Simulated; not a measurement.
# SrFe2As2, PBE with spin-orbit coupling: a self-consistent calculation at fixed positions

Program: an electronic-structure code (development build), plane waves with its own PAW datasets. The cell is strained, with displaced atoms. It was generated, and needn't be a real material.

## Input

Lengths are in Å, energies in eV and positions fractional. Keys for the starting density, mixing and convergence are left out.

```yaml
crystal:
  lattice:
    - [-0.012085, 3.922663, 0.015896]
    - [3.994792, -0.012085, 0.011336]
    - [1.973495, 1.930247, -6.408149]
  atoms:
    - { symbol: Sr, position: [0.995722, 0.063939, 0.000138] }
    - { symbol: Fe, position: [0.244727, 0.724323, 0.493581], spin: 4, spin_axis: [-0.19087, -0.35699, -0.9144] }
    - { symbol: Fe, position: [0.789806, 0.247731, 0.454452], spin: 4, spin_axis: [0.01737, -0.94713, 0.32037] }
    - { symbol: As, position: [0.327618, 0.34287, 0.332806] }
    - { symbol: As, position: [0.623175, 0.585626, 0.710276] }
kpoints:
  mp_grid: { grid: [5, 5, 3], shift: [0.5, 0.5, 0.0] }
magnetization:
  noncollinear: true
  spin_orbit: true
scf:
  occupations: { method: methfessel_paxton, width: 0.0375 }
hamiltonian:
  pseudopotentials: { kind: paw_fr }
  xc: pbe
basis:
  ecutwfc: 420
```

## Result

- Free energy: -22219.8942 eV per cell, -4443.9788 eV per atom (its zero depends on the PAW datasets)
- Energy extrapolated to zero smearing: -22219.8943 eV per cell
- Valence electrons: 72
- k-points at the start of the run: 75
- Spin: spinor wavefunctions
- Total spin moment of the cell: about (0.0, -0.3, 0.4) μB

Electrons near each atom are the smooth valence density's integral over a sphere (radii in Å: Sr 1.40, Fe 1.40, As 1.40). The spheres may overlap, only waves up to 11 Å⁻¹ are summed, and the values aren't ionic charges. The spin moments are the program's own, under a smooth weight round each atom that overlaps its neighbours', so an atom can show some of a neighbour's spin and they needn't add up to the total.

| Atom | Electrons | Spin moment (x, y, z), μB |
|---|---|---|
| Sr 1 | 8.02 | 0.00, 0.00, 0.00 |
| Fe 2 | 16.11 | -0.04, 0.52, -0.67 |
| Fe 3 | 16.23 | 0.05, -0.80, 1.03 |
| As 4 | 15.00 | 0.00, -0.02, 0.03 |
| As 5 | 14.22 | 0.00, 0.00, 0.00 |

Long-wave Fourier components of the smooth valence density, as its integral over the cell times exp(-iG·r), in electrons:

| h k l | d, Å | Re | Im |
|---|---|---|---|
| 0 0 1 | 6.421 | -31.0 | -3.39 |
| 0 1 0 | 3.821 | -12.8 | -6.23 |
| 0 1 1 | 3.808 | -4.32 | -3.44 |
| 1 0 0 | 3.760 | -4.15 | -2.36 |
| 1 0 1 | 3.743 | -6.54 | -0.10 |
| 0 0 2 | 3.211 | 12.1 | 11.5 |
| 0 1 -1 | 2.929 | 25.4 | 4.27 |
| 0 1 2 | 2.913 | 27.3 | -1.14 |
| 1 0 -1 | 2.904 | 16.9 | 7.21 |
| 1 0 2 | 2.881 | 21.2 | -2.68 |
| 1 -1 0 | 2.807 | 1.27 | 4.78 |
| 1 1 1 | 2.790 | 0.27 | -0.18 |
| 1 -1 -1 | 2.574 | 13.1 | -6.27 |
| 1 -1 1 | 2.571 | 20.4 | 1.63 |

This state isn't known to be the ground state.
